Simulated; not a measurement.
# B4As8, r2SCAN: a self-consistent calculation at fixed positions

Program: an electronic-structure code (development build), plane waves with its own PAW datasets. The cell is a known structure type with other elements put in, at an estimated volume. It was generated, and needn't be a real material.

## Input

Lengths are in Å, energies in eV and positions fractional. Keys for the starting density, mixing and convergence are left out.

```yaml
crystal:
  lattice:
    - [5.646778, 0.0, 0.0]
    - [0.0, 5.646778, 0.0]
    - [0.0, 0.0, 5.646778]
  atoms:
    - { symbol: B, position: [0.0, 0.0, 0.0] }
    - { symbol: B, position: [0.5, 0.0, 0.5] }
    - { symbol: B, position: [0.5, 0.5, 0.0] }
    - { symbol: B, position: [0.0, 0.5, 0.5] }
    - { symbol: As, position: [0.3842, 0.3842, 0.3842] }
    - { symbol: As, position: [0.1158, 0.6158, 0.8842] }
    - { symbol: As, position: [0.8842, 0.1158, 0.6158] }
    - { symbol: As, position: [0.6158, 0.8842, 0.1158] }
    - { symbol: As, position: [0.6158, 0.6158, 0.6158] }
    - { symbol: As, position: [0.8842, 0.3842, 0.1158] }
    - { symbol: As, position: [0.1158, 0.8842, 0.3842] }
    - { symbol: As, position: [0.3842, 0.1158, 0.8842] }
kpoints:
  mp_grid: { grid: [3, 3, 3], shift: [0.5, 0.5, 0.5] }
magnetization:
  spin_polarized: false
scf:
  occupations: { method: fermi_dirac, width: 0.0891 }
  lower_state_search: "off"
hamiltonian:
  pseudopotentials: { kind: paw }
  xc: r2scan
basis:
  ecutwfc: 500
```

## Result

- Free energy: -39533.7723 eV per cell, -3294.4810 eV per atom (its zero depends on the PAW datasets)
- Energy extrapolated to zero smearing: -39533.7122 eV per cell
- Valence electrons: 132
- k-points at the start of the run: 4
- Spin: not polarised

Electrons near each atom are the smooth valence density's integral over a sphere (radii in Å: B 1.15, As 1.40). The spheres may overlap, only waves up to 11 Å⁻¹ are summed, and the values aren't ionic charges.

| Atom | Electrons |
|---|---|
| B 1 | 2.53 |
| B 2 | 2.53 |
| B 3 | 2.53 |
| B 4 | 2.53 |
| As 5 | 14.25 |
| As 6 | 14.25 |
| As 7 | 14.25 |
| As 8 | 14.25 |
| As 9 | 14.25 |
| As 10 | 14.25 |
| As 11 | 14.25 |
| As 12 | 14.25 |

Long-wave Fourier components of the smooth valence density, as its integral over the cell times exp(-iG·r), in electrons:

| h k l | d, Å | Re | Im |
|---|---|---|---|
| 1 1 1 | 3.260 | -29.2 | 0.00 |
| 1 1 -1 | 3.260 | -29.2 | 0.00 |
| 1 -1 1 | 3.260 | -29.2 | 0.00 |
| 1 -1 -1 | 3.260 | -29.2 | 0.00 |
| 0 0 2 | 2.823 | 13.7 | 0.00 |
| 0 2 0 | 2.823 | 13.7 | 0.00 |
| 2 0 0 | 2.823 | 13.7 | 0.00 |
| 0 2 1 | 2.525 | 46.9 | 0.00 |
| 0 2 -1 | 2.525 | -46.9 | 0.00 |
| 1 0 2 | 2.525 | 46.9 | 0.00 |
| 1 0 -2 | 2.525 | -46.9 | 0.00 |
| 2 1 0 | 2.525 | 46.9 | 0.00 |
| 2 -1 0 | 2.525 | -46.9 | 0.00 |
| 1 1 2 | 2.305 | -32.4 | 0.00 |

This state isn't known to be the ground state.
